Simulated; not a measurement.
# N2Yb2, r2SCAN: a self-consistent calculation at fixed positions

Program: an electronic-structure code (development build), plane waves with its own PAW datasets. The cell is a known structure type with other elements put in, at an estimated volume. It was generated, and needn't be a real material.

## Input

Lengths are in Å, energies in eV and positions fractional. Keys for the starting density, mixing and convergence are left out.

```yaml
crystal:
  lattice:
    - [0.0, 4.842374, 4.842374]
    - [2.421187, 0.0, 2.421187]
    - [2.421187, 2.421187, 0.0]
  atoms:
    - { symbol: "N", position: [0.25, 0.5, 0.5], spin: 0.0 }
    - { symbol: "N", position: [0.75, 0.5, 0.5], spin: 0.0 }
    - { symbol: Yb, position: [0.0, 0.0, 0.0], spin: 1.0 }
    - { symbol: Yb, position: [0.5, 0.0, 0.0], spin: 1.0 }
kpoints:
  mp_grid: { grid: [3, 6, 6], shift: [0.5, 0.0, 0.0] }
magnetization:
  spin_polarized: true
scf:
  occupations: { method: methfessel_paxton, width: 0.0538 }
hamiltonian:
  pseudopotentials: { kind: paw }
  xc: r2scan
basis:
  ecutwfc: 500
```

## Result

- Free energy: -28387.5235 eV per cell, -7096.8809 eV per atom (its zero depends on the PAW datasets)
- Energy extrapolated to zero smearing: -28387.5234 eV per cell
- Valence electrons: 58
- k-points at the start of the run: 56 (the crystal's symmetry wasn't imposed)
- Spin: collinear
- Total spin moment of the cell: about 1.9 μB

Electrons near each atom are the smooth valence density's integral over a sphere (radii in Å: N 1.02, Yb 1.40). The spheres may overlap, only waves up to 11 Å⁻¹ are summed, and the values aren't ionic charges. The spin moments are the program's own, from other spheres that don't overlap.

| Atom | Electrons | Spin moment, μB |
|---|---|---|
| N 1 | 4.86 | 0.11 |
| N 2 | 4.86 | 0.11 |
| Yb 3 | 22.07 | 0.84 |
| Yb 4 | 22.07 | 0.84 |

Long-wave Fourier components of the smooth valence density, as its integral over the cell times exp(-iG·r), in electrons:

| h k l | d, Å | Re | Im |
|---|---|---|---|
| 0 1 0 | 2.796 | 24.6 | 0.00 |
| 2 0 0 | 2.796 | 24.6 | 0.00 |
| 2 1 1 | 2.796 | 24.6 | 0.00 |
| 0 0 1 | 2.796 | 24.6 | 0.00 |
| 0 1 1 | 2.421 | 33.8 | 0.00 |
| 2 0 1 | 2.421 | 33.8 | 0.00 |
| 2 1 0 | 2.421 | 33.8 | 0.00 |
| 2 -1 0 | 1.712 | 22.2 | 0.00 |
| 0 1 -1 | 1.712 | 22.2 | 0.00 |
| 2 0 -1 | 1.712 | 22.2 | 0.00 |
| 2 2 1 | 1.712 | 22.2 | 0.00 |
| 4 1 1 | 1.712 | 22.2 | 0.00 |
| 2 1 2 | 1.712 | 22.3 | 0.00 |
| 3 2 1 | 1.637 | 0.02 | 0.00 |

This state isn't known to be the ground state.
